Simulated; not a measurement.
# Li3ErSn2, PBE +U: a self-consistent calculation at fixed positions

Program: an electronic-structure code (development build), plane waves with its own PAW datasets. The cell is a known structure type with other elements put in, then strained and with its atoms displaced. It was generated, and needn't be a real material.

## Input

Lengths are in Å, energies in eV and positions fractional. Keys for the starting density, mixing and convergence are left out.

```yaml
crystal:
  lattice:
    - [4.597846, 0.001654, -0.028698]
    - [-2.297491, 3.913203, -0.035342]
    - [-0.04553, -0.091034, 7.120774]
  atoms:
    - { symbol: Li, position: [0.286084, 0.706174, 0.627556] }
    - { symbol: Li, position: [0.674786, 0.276561, 0.341399] }
    - { symbol: Li, position: [0.037417, 0.011771, 0.499981] }
    - { symbol: Er, position: [0.982242, 0.964314, 0.040773] }
    - { symbol: Sn, position: [0.34337, 0.678494, 0.201124] }
    - { symbol: Sn, position: [0.637714, 0.364727, 0.736602] }
kpoints:
  mp_grid: { grid: [5, 5, 3], shift: [0.5, 0.0, 0.5] }
magnetization:
  spin_polarized: true
scf:
  occupations: { method: fermi_dirac }
hamiltonian:
  pseudopotentials: { kind: paw }
  xc: pbe
  hubbard:
    projectors: all-electron-ortho-atomic
    sites: [{ species: Er, l: f, u_eff: 2.4 }]
basis:
  ecutwfc: 420
```

## Result

- Free energy: -24750.8509 eV per cell, -4125.1418 eV per atom (its zero depends on the PAW datasets)
- Energy extrapolated to zero smearing: -24750.7695 eV per cell
- Valence electrons: 59
- k-points at the start of the run: 38
- Spin: collinear
- Total spin moment of the cell: about 2.8 μB

Electrons near each atom are the smooth valence density's integral over a sphere (radii in Å: Li 1.40, Er 1.40, Sn 1.40). The spheres may overlap, only waves up to 11 Å⁻¹ are summed, and the values aren't ionic charges. The spin moments are the program's own, from other spheres that don't overlap.

| Atom | Electrons | Spin moment, μB |
|---|---|---|
| Li 1 | 2.78 | 0.00 |
| Li 2 | 2.85 | 0.00 |
| Li 3 | 2.63 | 0.00 |
| Er 4 | 19.93 | 2.73 |
| Sn 5 | 12.47 | 0.00 |
| Sn 6 | 12.26 | 0.00 |

Eigenvalues of the Hubbard occupation matrices (spin up; spin down):

- Er 4 4f: 1.00 1.00 1.00 1.00 1.00 1.00 1.00; 0.01 0.01 0.28 1.00 1.00 1.00 1.00

Long-wave Fourier components of the smooth valence density, as its integral over the cell times exp(-iG·r), in electrons:

| h k l | d, Å | Re | Im |
|---|---|---|---|
| 0 0 1 | 7.119 | 16.2 | -4.90 |
| 1 0 0 | 3.965 | 5.21 | 0.48 |
| 1 -1 0 | 3.963 | 8.57 | -3.81 |
| 0 1 0 | 3.913 | 6.57 | 5.01 |
| 0 0 2 | 3.559 | -1.92 | -15.0 |
| 1 0 -1 | 3.499 | 23.9 | 4.22 |
| 0 1 -1 | 3.467 | 0.10 | 12.6 |
| 1 -1 1 | 3.466 | 28.3 | 1.07 |
| 1 -1 -1 | 3.460 | -0.49 | 2.46 |
| 1 0 1 | 3.429 | 2.08 | -4.89 |
| 0 1 1 | 3.393 | 24.8 | 0.15 |
| 1 0 -2 | 2.680 | 26.5 | 3.52 |
| 0 1 -2 | 2.667 | 12.9 | 6.67 |
| 1 -1 2 | 2.651 | 21.3 | -3.10 |

This state isn't known to be the ground state. An open f shell has many self-consistent states, and a run often ends in a higher one.
